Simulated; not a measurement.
# HoPt3, r2SCAN: a self-consistent calculation at fixed positions

Program: an electronic-structure code (development build), plane waves with its own PAW datasets. The cell is a known structure type with other elements put in, at an estimated volume. It was generated, and needn't be a real material.

## Input

Lengths are in Å, energies in eV and positions fractional. Keys for the starting density, mixing and convergence are left out.

```yaml
crystal:
  lattice:
    - [4.067334, 0.0, 0.0]
    - [0.0, 4.067334, 0.0]
    - [0.0, 0.0, 4.067334]
  atoms:
    - { symbol: Ho, position: [0.0, 0.0, 0.0] }
    - { symbol: Pt, position: [0.0, 0.5, 0.5] }
    - { symbol: Pt, position: [0.5, 0.0, 0.5] }
    - { symbol: Pt, position: [0.5, 0.5, 0.0] }
kpoints:
  mp_grid: { grid: [5, 5, 5], shift: [0.0, 0.0, 0.0] }
magnetization:
  spin_polarized: false
scf:
  occupations: { method: fermi_dirac, width: 0.0252 }
  lower_state_search: standard
hamiltonian:
  pseudopotentials: { kind: paw }
  xc: r2scan
basis:
  ecutwfc: 500
```

## Result

- Free energy: -48941.8581 eV per cell, -12235.4645 eV per atom (its zero depends on the PAW datasets)
- Energy extrapolated to zero smearing: -48941.8314 eV per cell
- Valence electrons: 75
- k-points at the start of the run: 63 (the crystal's symmetry wasn't imposed)
- Spin: not polarised

Electrons near each atom are the smooth valence density's integral over a sphere (radii in Å: Ho 1.40, Pt 1.40). The spheres may overlap, only waves up to 11 Å⁻¹ are summed, and the values aren't ionic charges.

| Atom | Electrons |
|---|---|
| Ho 1 | 19.16 |
| Pt 2 | 17.06 |
| Pt 3 | 17.06 |
| Pt 4 | 17.06 |

Long-wave Fourier components of the smooth valence density, as its integral over the cell times exp(-iG·r), in electrons:

| h k l | d, Å | Re | Im |
|---|---|---|---|
| 0 0 1 | 4.067 | 2.54 | 0.00 |
| 0 1 0 | 4.067 | 2.54 | 0.00 |
| 1 0 0 | 4.067 | 2.54 | 0.00 |
| 0 1 1 | 2.876 | 2.64 | 0.00 |
| 0 1 -1 | 2.876 | 2.64 | 0.00 |
| 1 0 1 | 2.876 | 2.64 | 0.00 |
| 1 0 -1 | 2.876 | 2.64 | 0.00 |
| 1 1 0 | 2.876 | 2.64 | 0.00 |
| 1 -1 0 | 2.876 | 2.64 | 0.00 |
| 1 1 1 | 2.348 | 35.6 | 0.00 |
| 1 1 -1 | 2.348 | 35.6 | 0.00 |
| 1 -1 1 | 2.348 | 35.6 | 0.00 |
| 1 -1 -1 | 2.348 | 35.6 | 0.00 |
| 0 0 2 | 2.034 | 29.2 | 0.00 |

This state isn't known to be the ground state.
